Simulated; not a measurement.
# NdYb5, PBE0: a self-consistent calculation at fixed positions

Program: an electronic-structure code (development build), plane waves with its own PAW datasets. The cell is a known structure type with other elements put in, at an estimated volume. It was generated, and needn't be a real material.

## Input

Lengths are in Å, energies in eV and positions fractional. Keys for the starting density, mixing and convergence are left out.

```yaml
crystal:
  lattice:
    - [2.914577, 5.048194, 0.0]
    - [-2.914577, 5.048194, 0.0]
    - [0.0, 0.0, 4.914592]
  atoms:
    - { symbol: Nd, position: [0.0, 0.0, 0.0] }
    - { symbol: Yb, position: [0.3333, 0.3334, 0.0] }
    - { symbol: Yb, position: [0.6666, 0.6667, 0.0] }
    - { symbol: Yb, position: [0.5, 0.5, 0.5] }
    - { symbol: Yb, position: [0.5, 0.0, 0.5] }
    - { symbol: Yb, position: [0.0, 0.5, 0.5] }
kpoints:
  mp_grid: { grid: [2, 2, 2], shift: [0, 0, 0] }
magnetization:
  spin_polarized: false
scf:
  occupations: { method: fermi_dirac }
hamiltonian:
  pseudopotentials: { kind: paw }
  xc: pbe0
basis:
  ecutwfc: 420
```

## Result

The hybrid ran on the mesh above. Its free energy and density were then corrected to a 4×4×4 mesh, by adding the change that a PBE run showed between the two meshes.

- Free energy: -76279.6928 eV per cell, -12713.2821 eV per atom (its zero depends on the PAW datasets)
- Valence electrons: 134
- k-points at the start of the run: 6
- Spin: not polarised

Electrons near each atom are the smooth valence density's integral over a sphere (radii in Å: Nd 1.40, Yb 1.40). The spheres may overlap, only waves up to 11 Å⁻¹ are summed, and the values aren't ionic charges.

| Atom | Electrons |
|---|---|
| Nd 1 | 11.59 |
| Yb 2 | 22.48 |
| Yb 3 | 22.48 |
| Yb 4 | 22.50 |
| Yb 5 | 22.51 |
| Yb 6 | 22.51 |

Long-wave Fourier components of the smooth valence density, as its integral over the cell times exp(-iG·r), in electrons:

| h k l | d, Å | Re | Im |
|---|---|---|---|
| 0 1 0 | 5.048 | -30.8 | 0.01 |
| 1 0 0 | 5.048 | -30.8 | -0.01 |
| 1 1 0 | 5.048 | -30.8 | 0.00 |
| 0 0 1 | 4.915 | -10.2 | 0.00 |
| 0 1 1 | 3.521 | 7.81 | 0.01 |
| 0 1 -1 | 3.521 | 7.81 | 0.01 |
| 1 0 1 | 3.521 | 7.81 | -0.01 |
| 1 0 -1 | 3.521 | 7.81 | -0.01 |
| 1 1 1 | 3.521 | 7.82 | 0.00 |
| 1 1 -1 | 3.521 | 7.82 | 0.00 |
| 1 -1 0 | 2.915 | 22.6 | 0.02 |
| 1 2 0 | 2.915 | 22.6 | -0.01 |
| 2 1 0 | 2.915 | 22.6 | 0.01 |
| 0 2 0 | 2.524 | 34.5 | 0.01 |

This state isn't known to be the ground state.
